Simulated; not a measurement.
# P2La2Br2, PBEsol: a self-consistent calculation at fixed positions

Program: an electronic-structure code (development build), plane waves with its own PAW datasets. The cell is a known structure type with other elements put in, at an estimated volume. It was generated, and needn't be a real material.

## Input

Lengths are in Å, energies in eV and positions fractional. Keys for the starting density, mixing and convergence are left out.

```yaml
crystal:
  lattice:
    - [4.336598, 0.0, 0.0]
    - [0.0, 4.336598, 0.0]
    - [0.0, 0.0, 7.707654]
  atoms:
    - { symbol: P, position: [0.0, 0.0, 0.0] }
    - { symbol: P, position: [0.5, 0.5, 0.0] }
    - { symbol: La, position: [0.5, 0.0, 0.1622] }
    - { symbol: La, position: [0.0, 0.5, 0.8378] }
    - { symbol: Br, position: [0.5, 0.0, 0.6349] }
    - { symbol: Br, position: [0.0, 0.5, 0.3651] }
kpoints:
  mp_grid: { grid: [4, 4, 3], shift: [0.0, 0.0, 0.5] }
magnetization:
  spin_polarized: false
scf:
  occupations: { method: fermi_dirac }
  lower_state_search: "off"
hamiltonian:
  pseudopotentials: { kind: paw }
  xc: pbesol
basis:
  ecutwfc: 420
```

## Result

- Free energy: -19279.7367 eV per cell, -3213.2895 eV per atom (its zero depends on the PAW datasets)
- Energy extrapolated to zero smearing: -19279.6823 eV per cell
- Valence electrons: 46
- k-points at the start of the run: 12
- Spin: not polarised

Electrons near each atom are the smooth valence density's integral over a sphere (radii in Å: P 1.39, La 1.40, Br 1.40). The spheres may overlap, only waves up to 11 Å⁻¹ are summed, and the values aren't ionic charges.

| Atom | Electrons |
|---|---|
| P 1 | 5.05 |
| P 2 | 5.05 |
| La 3 | 8.66 |
| La 4 | 8.66 |
| Br 5 | 6.03 |
| Br 6 | 6.03 |

Long-wave Fourier components of the smooth valence density, as its integral over the cell times exp(-iG·r), in electrons:

| h k l | d, Å | Re | Im |
|---|---|---|---|
| 0 0 1 | 7.708 | 10.2 | 0.00 |
| 0 0 2 | 3.854 | -0.43 | 0.00 |
| 0 1 1 | 3.780 | 0.00 | -3.43 |
| 0 1 -1 | 3.780 | 0.00 | 3.43 |
| 1 0 1 | 3.780 | 0.00 | 3.43 |
| 1 0 -1 | 3.780 | 0.00 | -3.43 |
| 1 1 0 | 3.066 | -10.5 | 0.00 |
| 1 -1 0 | 3.066 | -10.5 | 0.00 |
| 0 1 2 | 2.881 | 0.00 | -12.1 |
| 0 1 -2 | 2.881 | 0.00 | 12.1 |
| 1 0 2 | 2.881 | 0.00 | 12.1 |
| 1 0 -2 | 2.881 | 0.00 | -12.1 |
| 1 1 1 | 2.849 | 2.74 | 0.00 |
| 1 1 -1 | 2.849 | 2.74 | 0.00 |

This state isn't known to be the ground state.
